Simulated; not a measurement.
# B6, LDA: a self-consistent calculation at fixed positions

Program: an electronic-structure code (development build), plane waves with its own PAW datasets. The cell is a crystal's, with a point defect. It was generated, and needn't be a real material.

## Input

Lengths are in Å, energies in eV and positions fractional. Keys for the starting density, mixing and convergence are left out.

```yaml
crystal:
  lattice:
    - [3.786086, 0.009723, 0.000859]
    - [0.009723, 3.771088, -0.001654]
    - [0.000859, -0.001654, 3.715076]
  atoms:
    - { symbol: B, position: [0.21195, 0.491242, 0.488415] }
    - { symbol: B, position: [0.502675, 0.203643, 0.500997] }
    - { symbol: B, position: [0.785804, 0.497902, 0.504395] }
    - { symbol: B, position: [0.498417, 0.78043, 0.516444] }
    - { symbol: B, position: [0.499294, 0.488673, 0.224332] }
    - { symbol: B, position: [0.510072, 0.497265, 0.795791] }
kpoints:
  mp_grid: { grid: [5, 5, 5], shift: [0.0, 0.5, 0.0] }
magnetization:
  spin_polarized: false
scf:
  occupations: { method: fermi_dirac, width: 0.0162 }
  lower_state_search: "off"
hamiltonian:
  pseudopotentials: { kind: paw }
  xc: lda
basis:
  ecutwfc: 420
```

## Result

- Free energy: -890.4859 eV per cell, -148.4143 eV per atom (its zero depends on the PAW datasets)
- Energy extrapolated to zero smearing: -890.4840 eV per cell
- Valence electrons: 18
- k-points at the start of the run: 63
- Spin: not polarised

Electrons near each atom are the smooth valence density's integral over a sphere (radii in Å: B 1.15). The spheres may overlap, only waves up to 11 Å⁻¹ are summed, and the values aren't ionic charges.

| Atom | Electrons |
|---|---|
| B 1 | 4.33 |
| B 2 | 4.37 |
| B 3 | 4.44 |
| B 4 | 4.42 |
| B 5 | 4.55 |
| B 6 | 4.34 |

Long-wave Fourier components of the smooth valence density, as its integral over the cell times exp(-iG·r), in electrons:

| h k l | d, Å | Re | Im |
|---|---|---|---|
| 1 0 0 | 3.786 | -6.71 | 0.14 |
| 0 1 0 | 3.771 | -6.66 | -0.25 |
| 0 0 1 | 3.715 | -6.65 | 0.05 |
| 1 1 0 | 2.679 | 1.34 | -0.03 |
| 1 -1 0 | 2.665 | 1.38 | -0.15 |
| 1 0 1 | 2.652 | 1.17 | -0.10 |
| 1 0 -1 | 2.651 | 1.66 | 0.08 |
| 0 1 -1 | 2.648 | 1.62 | -0.10 |
| 0 1 1 | 2.645 | 1.18 | 0.17 |
| 1 1 -1 | 2.173 | 0.70 | 0.09 |
| 1 1 1 | 2.172 | 1.27 | 0.00 |
| 1 -1 1 | 2.166 | 0.95 | -0.10 |
| 1 -1 -1 | 2.164 | 0.92 | 0.03 |
| 2 0 0 | 1.893 | 1.25 | -0.08 |

This state isn't known to be the ground state.
